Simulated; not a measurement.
# F3KMn, r2SCAN with spin-orbit coupling: a self-consistent calculation at fixed positions

Program: an electronic-structure code (development build), plane waves with its own PAW datasets. The cell is strained, with displaced atoms. It was generated, and needn't be a real material.

## Input

Lengths are in Å, energies in eV and positions fractional. Keys for the starting density, mixing and convergence are left out.

```yaml
crystal:
  lattice:
    - [4.166217, 0.084593, 0.107519]
    - [0.084593, 4.097074, 0.075764]
    - [0.107519, 0.075764, 4.019299]
  atoms:
    - { symbol: F, position: [0.499269, 0.00969, 0.983911] }
    - { symbol: F, position: [0.979253, 0.515869, 0.001577] }
    - { symbol: F, position: [0.024978, 0.995133, 0.501558] }
    - { symbol: K, position: [0.513785, 0.504944, 0.493344] }
    - { symbol: Mn, position: [0.984499, 0.004512, 0.99389], spin: 4.5, spin_axis: [0.02674, 0.01884, 0.99946] }
kpoints:
  mp_grid: { grid: [4, 5, 5], shift: [0.0, 0.0, 0.0] }
magnetization:
  noncollinear: true
  spin_orbit: true
scf:
  occupations: { method: fermi_dirac, width: 0.0291 }
hamiltonian:
  pseudopotentials: { kind: paw_fr }
  xc: r2scan
basis:
  ecutwfc: 500
```

## Result

- Free energy: -7880.0576 eV per cell, -1576.0115 eV per atom (its zero depends on the PAW datasets)
- Energy extrapolated to zero smearing: -7880.0576 eV per cell
- Valence electrons: 45
- k-points at the start of the run: 100
- Spin: spinor wavefunctions
- Total spin moment of the cell: about (0.1, 0.1, 5.0) μB

Electrons near each atom are the smooth valence density's integral over a sphere (radii in Å: F 0.96, K 1.40, Mn 1.40). The spheres may overlap, only waves up to 11 Å⁻¹ are summed, and the values aren't ionic charges. The spin moments are the program's own, under a smooth weight round each atom that overlaps its neighbours', so an atom can show some of a neighbour's spin and they needn't add up to the total.

| Atom | Electrons | Spin moment (x, y, z), μB |
|---|---|---|
| F 1 | 6.77 | 0.01, 0.01, 0.34 |
| F 2 | 6.78 | 0.01, 0.01, 0.38 |
| F 3 | 6.78 | 0.01, 0.01, 0.42 |
| K 4 | 7.83 | 0.00, 0.00, 0.00 |
| Mn 5 | 14.48 | 0.12, 0.08, 4.33 |

Long-wave Fourier components of the smooth valence density, as its integral over the cell times exp(-iG·r), in electrons:

| h k l | d, Å | Re | Im |
|---|---|---|---|
| 1 0 0 | 4.159 | 11.7 | 1.52 |
| 0 1 0 | 4.093 | 11.8 | 0.29 |
| 0 0 1 | 4.013 | 11.8 | 0.82 |
| 1 1 0 | 2.977 | 9.68 | -0.43 |
| 1 0 1 | 2.965 | 9.72 | 2.17 |
| 0 1 1 | 2.918 | 9.67 | 0.86 |
| 1 -1 0 | 2.861 | 9.46 | -1.60 |
| 1 0 -1 | 2.817 | 9.36 | 2.04 |
| 0 1 -1 | 2.816 | 9.30 | -1.62 |
| 1 1 1 | 2.466 | -9.60 | 1.64 |
| 1 -1 1 | 2.341 | -8.91 | 0.61 |
| 1 1 -1 | 2.322 | -8.83 | 1.95 |
| 1 -1 -1 | 2.318 | -8.76 | 1.02 |
| 2 0 0 | 2.080 | 23.2 | 0.83 |

This state isn't known to be the ground state.
